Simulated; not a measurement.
# IHGeGa, r2SCAN: a self-consistent calculation at fixed positions

Program: an electronic-structure code (development build), plane waves with its own PAW datasets. The cell is a known structure type with other elements put in, then strained and with its atoms displaced. It was generated, and needn't be a real material.

## Input

Lengths are in Å, energies in eV and positions fractional. Keys for the starting density, mixing and convergence are left out.

```yaml
crystal:
  lattice:
    - [4.676052, -0.050997, 0.001478]
    - [-2.382191, 3.930848, 0.039826]
    - [0.001739, 0.055128, 5.24727]
  atoms:
    - { symbol: I, position: [0.009217, 0.995909, 0.006838] }
    - { symbol: H, position: [0.672619, 0.333802, 0.892027] }
    - { symbol: Ge, position: [0.352124, 0.655998, 0.424477] }
    - { symbol: Ga, position: [0.673241, 0.343447, 0.567063] }
kpoints:
  mp_grid: { grid: [5, 5, 4], shift: [0.0, 0.5, 0.5] }
magnetization:
  spin_polarized: false
scf:
  occupations: { method: fermi_dirac, width: 0.0202 }
  lower_state_search: "off"
hamiltonian:
  pseudopotentials: { kind: paw }
  xc: r2scan
basis:
  ecutwfc: 500
```

## Result

- Free energy: -15635.1431 eV per cell, -3908.7858 eV per atom (its zero depends on the PAW datasets)
- Energy extrapolated to zero smearing: -15635.1413 eV per cell
- Valence electrons: 45
- k-points at the start of the run: 50
- Spin: not polarised

Electrons near each atom are the smooth valence density's integral over a sphere (radii in Å: I 1.40, H 0.66, Ge 1.40, Ga 1.40). The spheres may overlap, only waves up to 11 Å⁻¹ are summed, and the values aren't ionic charges.

| Atom | Electrons |
|---|---|
| I 1 | 14.92 |
| H 2 | 0.61 |
| Ge 3 | 12.49 |
| Ga 4 | 11.86 |

Long-wave Fourier components of the smooth valence density, as its integral over the cell times exp(-iG·r), in electrons:

| h k l | d, Å | Re | Im |
|---|---|---|---|
| 0 0 1 | 5.246 | -6.27 | -0.97 |
| 1 -1 0 | 4.051 | 3.35 | -0.45 |
| 1 0 0 | 3.972 | 0.60 | 0.39 |
| 0 1 0 | 3.904 | 0.08 | 0.09 |
| 1 -1 -1 | 3.222 | 9.41 | -1.17 |
| 1 -1 1 | 3.191 | 25.2 | -3.24 |
| 1 0 1 | 3.185 | 12.1 | -0.35 |
| 0 1 1 | 3.164 | 27.2 | -0.72 |
| 1 0 -1 | 3.150 | 26.8 | -0.85 |
| 0 1 -1 | 3.101 | 12.3 | -0.13 |
| 0 0 2 | 2.623 | 19.8 | 0.96 |
| 2 -1 0 | 2.338 | 23.7 | -3.69 |
| 1 -2 0 | 2.296 | 23.5 | -2.18 |
| 1 1 0 | 2.253 | 23.5 | -1.46 |

This state isn't known to be the ground state.
